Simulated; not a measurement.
# Mo4Se8Ga, RPBE: a self-consistent calculation at fixed positions

Program: an electronic-structure code (development build), plane waves with its own PAW datasets. The cell matches entry 4003991 of the Crystallography Open Database, at 1.035 times its volume per atom.

## Input

Lengths are in Å, energies in eV and positions fractional. Keys for the starting density, mixing and convergence are left out.

```yaml
crystal:
  lattice:
    - [3.65142262, 2.10814363, 5.87981112]
    - [-3.65142262, 2.10814363, 5.87981112]
    - [0.0, -4.21629738, 5.87981112]
  atoms:
    - { symbol: Mo, position: [0.4018, 0.4018, 0.4018] }
    - { symbol: Mo, position: [0.3974, 0.8061, 0.3974] }
    - { symbol: Mo, position: [0.3974, 0.3974, 0.8061] }
    - { symbol: Mo, position: [0.8061, 0.3974, 0.3974] }
    - { symbol: Se, position: [0.6355, 0.6355, 0.6355] }
    - { symbol: Se, position: [0.639, 0.0904, 0.639] }
    - { symbol: Se, position: [0.639, 0.639, 0.0904] }
    - { symbol: Se, position: [0.0904, 0.639, 0.639] }
    - { symbol: Se, position: [0.1366, 0.1366, 0.1366] }
    - { symbol: Se, position: [0.1384, 0.5905, 0.1384] }
    - { symbol: Se, position: [0.1384, 0.1384, 0.5905] }
    - { symbol: Se, position: [0.5905, 0.1384, 0.1384] }
    - { symbol: Ga, position: [0.0, 0.0, 0.0] }
kpoints:
  mp_grid: { grid: [3, 3, 3], shift: [0.5, 0.5, 0.5] }
magnetization:
  spin_polarized: false
scf:
  occupations: { method: fermi_dirac }
  lower_state_search: "off"
hamiltonian:
  pseudopotentials: { kind: paw }
  xc: rpbe
basis:
  ecutwfc: 420
```

## Result

- Free energy: -67448.9804 eV per cell, -5188.3831 eV per atom (its zero depends on the PAW datasets)
- Energy extrapolated to zero smearing: -67448.8672 eV per cell
- Valence electrons: 197
- k-points at the start of the run: 6
- Spin: not polarised

Electrons near each atom are the smooth valence density's integral over a sphere (radii in Å: Mo 1.40, Se 1.40, Ga 1.40). The spheres may overlap, only waves up to 11 Å⁻¹ are summed, and the values aren't ionic charges.

| Atom | Electrons |
|---|---|
| Mo 1 | 12.71 |
| Mo 2 | 12.72 |
| Mo 3 | 12.72 |
| Mo 4 | 12.72 |
| Se 5 | 15.22 |
| Se 6 | 15.21 |
| Se 7 | 15.21 |
| Se 8 | 15.21 |
| Se 9 | 15.13 |
| Se 10 | 15.09 |
| Se 11 | 15.09 |
| Se 12 | 15.09 |
| Ga 13 | 12.19 |

Long-wave Fourier components of the smooth valence density, as its integral over the cell times exp(-iG·r), in electrons:

| h k l | d, Å | Re | Im |
|---|---|---|---|
| 0 0 1 | 5.953 | -12.9 | -9.90 |
| 1 0 0 | 5.953 | -12.9 | -9.90 |
| 0 1 0 | 5.953 | -12.9 | -9.90 |
| 1 1 1 | 5.880 | -14.1 | 10.0 |
| 1 0 1 | 5.140 | 8.75 | 0.08 |
| 0 1 1 | 5.140 | 8.75 | 0.08 |
| 1 1 0 | 5.140 | 8.75 | 0.08 |
| 1 -1 0 | 3.651 | 15.0 | 0.00 |
| 0 1 -1 | 3.651 | 15.0 | 0.00 |
| 1 0 -1 | 3.651 | 15.0 | 0.00 |
| 1 1 2 | 3.617 | 15.1 | -0.77 |
| 2 1 1 | 3.617 | 15.1 | -0.77 |
| 1 2 1 | 3.617 | 15.1 | -0.77 |
| 1 1 -1 | 3.113 | 16.0 | 10.9 |

This state isn't known to be the ground state.
